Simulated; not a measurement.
# Cu4CdI, PBE: a self-consistent calculation at fixed positions

Program: an electronic-structure code (development build), plane waves with its own PAW datasets. The cell is a known structure type with other elements put in, at an estimated volume. It was generated, and needn't be a real material.

## Input

Lengths are in Å, energies in eV and positions fractional. Keys for the starting density, mixing and convergence are left out.

```yaml
crystal:
  lattice:
    - [0.0, 3.789898, 3.789898]
    - [3.789898, 0.0, 3.789898]
    - [3.789898, 3.789898, 0.0]
  atoms:
    - { symbol: Cu, position: [0.37423, 0.37423, 0.37423] }
    - { symbol: Cu, position: [0.87731, 0.37423, 0.37423] }
    - { symbol: Cu, position: [0.37423, 0.37423, 0.87731] }
    - { symbol: Cu, position: [0.37423, 0.87731, 0.37423] }
    - { symbol: Cd, position: [0.0, 0.0, 0.0] }
    - { symbol: I, position: [0.75, 0.75, 0.75] }
kpoints:
  mp_grid: { grid: [4, 4, 4], shift: [0.0, 0.0, 0.0] }
magnetization:
  spin_polarized: false
scf:
  occupations: { method: fermi_dirac }
  lower_state_search: "off"
hamiltonian:
  pseudopotentials: { kind: paw }
  xc: pbe
basis:
  ecutwfc: 420
```

## Result

- Free energy: -42266.0110 eV per cell, -7044.3352 eV per atom (its zero depends on the PAW datasets)
- Energy extrapolated to zero smearing: -42265.9638 eV per cell
- Valence electrons: 113
- k-points at the start of the run: 8
- Spin: not polarised

Electrons near each atom are the smooth valence density's integral over a sphere (radii in Å: Cu 1.40, Cd 1.40, I 1.40). The spheres may overlap, only waves up to 11 Å⁻¹ are summed, and the values aren't ionic charges.

| Atom | Electrons |
|---|---|
| Cu 1 | 18.39 |
| Cu 2 | 18.39 |
| Cu 3 | 18.39 |
| Cu 4 | 18.39 |
| Cd 5 | 18.70 |
| I 6 | 15.09 |

Long-wave Fourier components of the smooth valence density, as its integral over the cell times exp(-iG·r), in electrons:

| h k l | d, Å | Re | Im |
|---|---|---|---|
| 0 0 1 | 4.376 | -6.86 | -10.9 |
| 0 1 0 | 4.376 | -6.86 | -10.9 |
| 1 0 0 | 4.376 | -6.86 | -10.9 |
| 1 1 1 | 4.376 | -6.86 | 10.9 |
| 0 1 1 | 3.790 | 2.77 | 0.00 |
| 1 0 1 | 3.790 | 2.77 | 0.00 |
| 1 1 0 | 3.790 | 2.77 | 0.00 |
| 0 1 -1 | 2.680 | 21.5 | 0.00 |
| 1 0 -1 | 2.680 | 21.5 | 0.00 |
| 1 1 2 | 2.680 | 21.5 | 0.00 |
| 1 -1 0 | 2.680 | 21.5 | 0.00 |
| 1 2 1 | 2.680 | 21.5 | 0.00 |
| 2 1 1 | 2.680 | 21.5 | 0.00 |
| 0 1 2 | 2.285 | 28.5 | -25.2 |

This state isn't known to be the ground state.
